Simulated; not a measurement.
# S4CdAl2, PBE: a self-consistent calculation at fixed positions

Program: an electronic-structure code (development build), plane waves with its own PAW datasets. The cell is strained, with displaced atoms. It was generated, and needn't be a real material.

## Input

Lengths are in Å, energies in eV and positions fractional. Keys for the starting density, mixing and convergence are left out.

```yaml
crystal:
  lattice:
    - [0.267064, 5.700391, -0.071684]
    - [5.572559, 0.267064, -0.078646]
    - [2.992747, 3.050207, -5.107629]
  atoms:
    - { symbol: S, position: [0.319707, 0.401692, 0.750934] }
    - { symbol: S, position: [0.669815, 0.08088, 0.231604] }
    - { symbol: S, position: [0.929495, 0.887331, 0.694345] }
    - { symbol: S, position: [0.083478, 0.650901, 0.27562] }
    - { symbol: Cd, position: [0.463072, 0.503887, 0.986047] }
    - { symbol: Al, position: [0.713291, 0.256615, 0.553002] }
    - { symbol: Al, position: [0.99969, 0.939604, 0.012715] }
kpoints:
  mp_grid: { grid: [4, 4, 4], shift: [0.5, 0.5, 0.5] }
magnetization:
  spin_polarized: false
scf:
  occupations: { method: fermi_dirac }
  lower_state_search: "off"
hamiltonian:
  pseudopotentials: { kind: paw }
  xc: pbe
basis:
  ecutwfc: 420
```

## Result

- Free energy: -12941.9223 eV per cell, -1848.8460 eV per atom (its zero depends on the PAW datasets)
- Energy extrapolated to zero smearing: -12941.9223 eV per cell
- Valence electrons: 50
- k-points at the start of the run: 32
- Spin: not polarised

Electrons near each atom are the smooth valence density's integral over a sphere (radii in Å: S 1.32, Cd 1.40, Al 1.40). The spheres may overlap, only waves up to 11 Å⁻¹ are summed, and the values aren't ionic charges.

| Atom | Electrons |
|---|---|
| S 1 | 5.38 |
| S 2 | 5.38 |
| S 3 | 5.28 |
| S 4 | 5.57 |
| Cd 5 | 18.76 |
| Al 6 | 2.02 |
| Al 7 | 2.78 |

Long-wave Fourier components of the smooth valence density, as its integral over the cell times exp(-iG·r), in electrons:

| h k l | d, Å | Re | Im |
|---|---|---|---|
| 0 0 1 | 5.030 | 15.3 | 1.52 |
| 1 0 1 | 4.997 | -13.0 | -6.53 |
| 0 1 1 | 4.917 | -13.9 | -3.02 |
| 1 0 0 | 4.896 | -11.4 | -2.83 |
| 0 1 0 | 4.807 | -14.3 | 1.26 |
| 1 1 1 | 4.171 | 15.2 | 4.97 |
| 1 -1 0 | 3.796 | 15.1 | 4.64 |
| 1 1 2 | 3.272 | 15.8 | -6.89 |
| 1 1 0 | 3.153 | 15.0 | 14.4 |
| 1 -1 -1 | 3.034 | 13.7 | -6.67 |
| 1 -1 1 | 3.026 | 12.4 | 14.5 |
| 1 0 2 | 2.918 | -11.6 | -5.15 |
| 0 1 2 | 2.905 | -12.9 | -4.93 |
| 1 0 -1 | 2.858 | -15.5 | -1.90 |

This state isn't known to be the ground state.
